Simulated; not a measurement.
# NdMn2Si2, PBE: a self-consistent calculation at fixed positions

Program: an electronic-structure code (development build), plane waves with its own PAW datasets. The cell is strained, with displaced atoms. It was generated, and needn't be a real material.

## Input

Lengths are in Å, energies in eV and positions fractional. Keys for the starting density, mixing and convergence are left out.

```yaml
crystal:
  lattice:
    - [-0.006987, 3.840456, -0.027219]
    - [3.87444, -0.006987, 0.058235]
    - [1.857182, 1.952512, -5.140808]
  atoms:
    - { symbol: Nd, position: [0.018933, 0.972073, 0.015963] }
    - { symbol: Mn, position: [0.735354, 0.26379, 0.505168] }
    - { symbol: Mn, position: [0.258267, 0.760745, 0.482292] }
    - { symbol: Si, position: [0.389763, 0.380264, 0.219121] }
    - { symbol: Si, position: [0.627245, 0.621706, 0.751489] }
kpoints:
  mp_grid: { grid: [5, 5, 4], shift: [0.5, 0.5, 0.0] }
magnetization:
  spin_polarized: false
scf:
  occupations: { method: gaussian, width: 0.0224 }
  lower_state_search: "off"
hamiltonian:
  pseudopotentials: { kind: paw }
  xc: pbe
basis:
  ecutwfc: 420
```

## Result

- Free energy: -16400.6506 eV per cell, -3280.1301 eV per atom (its zero depends on the PAW datasets)
- Energy extrapolated to zero smearing: -16400.6468 eV per cell
- Valence electrons: 52
- k-points at the start of the run: 51
- Spin: not polarised

Electrons near each atom are the smooth valence density's integral over a sphere (radii in Å: Nd 1.40, Mn 1.40, Si 1.40). The spheres may overlap, only waves up to 11 Å⁻¹ are summed, and the values aren't ionic charges.

| Atom | Electrons |
|---|---|
| Nd 1 | 11.68 |
| Mn 2 | 14.90 |
| Mn 3 | 14.90 |
| Si 4 | 3.89 |
| Si 5 | 3.93 |

Long-wave Fourier components of the smooth valence density, as its integral over the cell times exp(-iG·r), in electrons:

| h k l | d, Å | Re | Im |
|---|---|---|---|
| 0 0 1 | 5.154 | -15.2 | -2.04 |
| 0 1 0 | 3.662 | 5.32 | 1.48 |
| 1 0 1 | 3.615 | 5.33 | -1.89 |
| 0 1 1 | 3.591 | 7.38 | 0.32 |
| 1 0 0 | 3.582 | 3.84 | -0.87 |
| 1 -1 0 | 2.732 | -12.4 | -3.66 |
| 1 1 1 | 2.723 | -12.3 | 0.16 |
| 0 1 -1 | 2.609 | 4.79 | 1.52 |
| 1 0 2 | 2.579 | 7.06 | -1.41 |
| 0 0 2 | 2.577 | 22.2 | 0.14 |
| 1 0 -1 | 2.543 | 8.50 | -0.28 |
| 0 1 2 | 2.533 | 2.89 | 0.02 |
| 1 -1 1 | 2.445 | 22.2 | 0.65 |
| 1 1 0 | 2.418 | 22.4 | -0.76 |

This state isn't known to be the ground state.
